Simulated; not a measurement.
# PbS, BLYP: a self-consistent calculation at fixed positions

Program: an electronic-structure code (development build), plane waves with its own PAW datasets. The cell is a known structure type with other elements put in, at an estimated volume. It was generated, and needn't be a real material.

## Input

Lengths are in Å, energies in eV and positions fractional. Keys for the starting density, mixing and convergence are left out.

```yaml
crystal:
  lattice:
    - [0.0, 3.067903, 3.067903]
    - [3.067903, 0.0, 3.067903]
    - [3.067903, 3.067903, 0.0]
  atoms:
    - { symbol: Pb, position: [0.0, 0.0, 0.0] }
    - { symbol: S, position: [0.25, 0.25, 0.25] }
kpoints:
  mp_grid: { grid: [5, 5, 5], shift: [0.0, 0.0, 0.0] }
magnetization:
  spin_polarized: false
scf:
  occupations: { method: methfessel_paxton, width: 0.2732 }
  lower_state_search: "off"
hamiltonian:
  pseudopotentials: { kind: paw }
  xc: blyp
basis:
  ecutwfc: 420
```

## Result

- Free energy: -12841.5143 eV per cell, -6420.7572 eV per atom (its zero depends on the PAW datasets)
- Energy extrapolated to zero smearing: -12841.5159 eV per cell
- Valence electrons: 20
- k-points at the start of the run: 10
- Spin: not polarised

Electrons near each atom are the smooth valence density's integral over a sphere (radii in Å: Pb 1.40, S 1.32). The spheres may overlap, only waves up to 11 Å⁻¹ are summed, and the values aren't ionic charges.

| Atom | Electrons |
|---|---|
| Pb 1 | 12.06 |
| S 2 | 5.43 |

Long-wave Fourier components of the smooth valence density, as its integral over the cell times exp(-iG·r), in electrons:

| h k l | d, Å | Re | Im |
|---|---|---|---|
| 0 0 1 | 3.542 | 8.68 | -3.47 |
| 0 1 0 | 3.542 | 8.68 | -3.47 |
| 1 0 0 | 3.542 | 8.68 | -3.47 |
| 1 1 1 | 3.542 | 8.68 | 3.47 |
| 0 1 1 | 3.068 | 4.90 | 0.00 |
| 1 0 1 | 3.068 | 4.90 | 0.00 |
| 1 1 0 | 3.068 | 4.90 | 0.00 |
| 0 1 -1 | 2.169 | 6.08 | 0.00 |
| 1 0 -1 | 2.169 | 6.08 | 0.00 |
| 1 1 2 | 2.169 | 6.08 | 0.00 |
| 1 2 1 | 2.169 | 6.08 | 0.00 |
| 1 -1 0 | 2.169 | 6.08 | 0.00 |
| 2 1 1 | 2.169 | 6.08 | 0.00 |
| 0 1 2 | 1.850 | 3.67 | 0.52 |

This state isn't known to be the ground state.
